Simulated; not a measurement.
# Rb4Sn2P4, a composed functional: a self-consistent calculation at fixed positions

Program: an electronic-structure code (development build), plane waves with its own PAW datasets. The cell is a known structure type with other elements put in, then strained and with its atoms displaced. It was generated, and needn't be a real material.

## Input

Lengths are in Å, energies in eV and positions fractional. Keys for the starting density, mixing and convergence are left out.

```yaml
crystal:
  lattice:
    - [-0.082685, 0.045825, 6.979533]
    - [6.733743, -3.726188, 3.381943]
    - [6.836826, 3.76443, -3.548385]
  atoms:
    - { symbol: Rb, position: [0.317556, 0.037108, 0.663781] }
    - { symbol: Rb, position: [0.670582, 0.986315, 0.301524] }
    - { symbol: Rb, position: [0.149197, 0.692622, 0.017279] }
    - { symbol: Rb, position: [0.890773, 0.274168, 0.000945] }
    - { symbol: Sn, position: [0.200964, 0.554204, 0.45019] }
    - { symbol: Sn, position: [0.737898, 0.492416, 0.512078] }
    - { symbol: P, position: [0.339592, 0.780766, 0.433767] }
    - { symbol: P, position: [0.621903, 0.260668, 0.560159] }
    - { symbol: P, position: [0.207685, 0.421729, 0.776396] }
    - { symbol: P, position: [0.829384, 0.578475, 0.220832] }
kpoints:
  mp_grid: { grid: [4, 3, 3], shift: [0.0, 0.0, 0.0] }
magnetization:
  spin_polarized: false
scf:
  occupations: { method: fermi_dirac }
  lower_state_search: "off"
hamiltonian:
  pseudopotentials: { kind: paw }
  xc:
    exchange: { pbe: { weight: 1.0, kappa: 1.252, mu: 0.2771 } }
    correlation: lyp
basis:
  ecutwfc: 420
```

## Result

- Free energy: -28464.3643 eV per cell, -2846.4364 eV per atom (its zero depends on the PAW datasets)
- Energy extrapolated to zero smearing: -28464.3632 eV per cell
- Valence electrons: 84
- k-points at the start of the run: 19
- Spin: not polarised

Electrons near each atom are the smooth valence density's integral over a sphere (radii in Å: Rb 1.40, Sn 1.40, P 1.39). The spheres may overlap, only waves up to 11 Å⁻¹ are summed, and the values aren't ionic charges.

| Atom | Electrons |
|---|---|
| Rb 1 | 7.46 |
| Rb 2 | 7.46 |
| Rb 3 | 7.46 |
| Rb 4 | 7.46 |
| Sn 5 | 12.47 |
| Sn 6 | 12.33 |
| P 7 | 4.56 |
| P 8 | 4.59 |
| P 9 | 4.32 |
| P 10 | 4.47 |

Long-wave Fourier components of the smooth valence density, as its integral over the cell times exp(-iG·r), in electrons:

| h k l | d, Å | Re | Im |
|---|---|---|---|
| 0 1 1 | 6.784 | 23.0 | -1.26 |
| 0 0 1 | 6.604 | -21.5 | -4.42 |
| 0 1 0 | 6.572 | -19.9 | 1.96 |
| 1 0 -1 | 6.267 | 3.54 | 1.71 |
| 1 1 0 | 6.145 | 0.77 | 0.91 |
| 1 0 0 | 5.154 | 3.71 | -1.76 |
| 1 1 -1 | 5.087 | -5.45 | 1.25 |
| 1 -1 -1 | 4.132 | -6.37 | 2.22 |
| 1 0 -2 | 4.112 | 3.77 | -1.71 |
| 1 1 1 | 4.077 | 9.26 | 1.12 |
| 1 2 0 | 4.028 | -13.6 | -0.81 |
| 0 1 2 | 3.888 | -26.9 | -2.50 |
| 0 2 1 | 3.868 | -28.2 | 0.53 |
| 1 -1 -2 | 3.838 | 3.04 | -0.21 |

This state isn't known to be the ground state.
